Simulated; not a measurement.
# Se2Si5Pt, r2SCAN: a self-consistent calculation at fixed positions

Program: an electronic-structure code (development build), plane waves with its own PAW datasets. The cell is a crystal's, with a point defect. It was generated, and needn't be a real material.

## Input

Lengths are in Å, energies in eV and positions fractional. Keys for the starting density, mixing and convergence are left out.

```yaml
crystal:
  lattice:
    - [3.996696, 0.006649, -4.025933]
    - [0.032794, 4.032079, 0.026145]
    - [3.966213, 0.058939, 3.995451]
  atoms:
    - { symbol: Se, position: [0.011596, 0.036244, 0.045375] }
    - { symbol: Se, position: [0.543936, 0.026893, 0.445711] }
    - { symbol: Si, position: [0.208794, 0.538831, 0.777628] }
    - { symbol: Si, position: [0.718498, 0.424555, 0.281941] }
    - { symbol: Pt, position: [0.986805, 0.043923, 0.504941] }
    - { symbol: Si, position: [0.509033, 0.055068, 0.965718] }
    - { symbol: Si, position: [0.225117, 0.481618, 0.212285] }
    - { symbol: Si, position: [0.769581, 0.572862, 0.769704] }
kpoints:
  mp_grid: { grid: [3, 5, 3], shift: [0.5, 0.5, 0.0] }
magnetization:
  spin_polarized: false
scf:
  occupations: { method: cold, width: 0.1769 }
  lower_state_search: "off"
hamiltonian:
  pseudopotentials: { kind: paw }
  xc: r2scan
basis:
  ecutwfc: 500
```

## Result

- Free energy: -26681.3230 eV per cell, -3335.1654 eV per atom (its zero depends on the PAW datasets)
- Energy extrapolated to zero smearing: -26681.3236 eV per cell
- Valence electrons: 70
- k-points at the start of the run: 23
- Spin: not polarised

Electrons near each atom are the smooth valence density's integral over a sphere (radii in Å: Se 1.40, Si 1.40, Pt 1.40). The spheres may overlap, only waves up to 11 Å⁻¹ are summed, and the values aren't ionic charges.

| Atom | Electrons |
|---|---|
| Se 1 | 15.26 |
| Se 2 | 15.37 |
| Si 3 | 3.24 |
| Si 4 | 3.77 |
| Pt 5 | 17.15 |
| Si 6 | 3.16 |
| Si 7 | 3.35 |
| Si 8 | 3.22 |

Long-wave Fourier components of the smooth valence density, as its integral over the cell times exp(-iG·r), in electrons:

| h k l | d, Å | Re | Im |
|---|---|---|---|
| 1 0 0 | 5.673 | 14.1 | 4.31 |
| 0 0 1 | 5.629 | -11.6 | -7.49 |
| 0 1 0 | 4.031 | 32.2 | -9.11 |
| 1 0 -1 | 4.010 | 7.72 | -7.39 |
| 1 0 1 | 3.981 | 9.32 | -4.66 |
| 0 1 1 | 3.310 | -13.5 | -3.96 |
| 1 1 0 | 3.290 | 10.7 | 0.28 |
| 1 -1 0 | 3.282 | 9.06 | 6.69 |
| 0 1 -1 | 3.246 | -7.74 | 8.63 |
| 1 -1 -1 | 2.862 | 8.49 | -3.81 |
| 1 1 1 | 2.856 | 8.03 | -4.86 |
| 2 0 0 | 2.836 | 27.2 | -6.23 |
| 1 1 -1 | 2.825 | 6.73 | -4.19 |
| 0 0 2 | 2.814 | 24.7 | 1.15 |

This state isn't known to be the ground state.
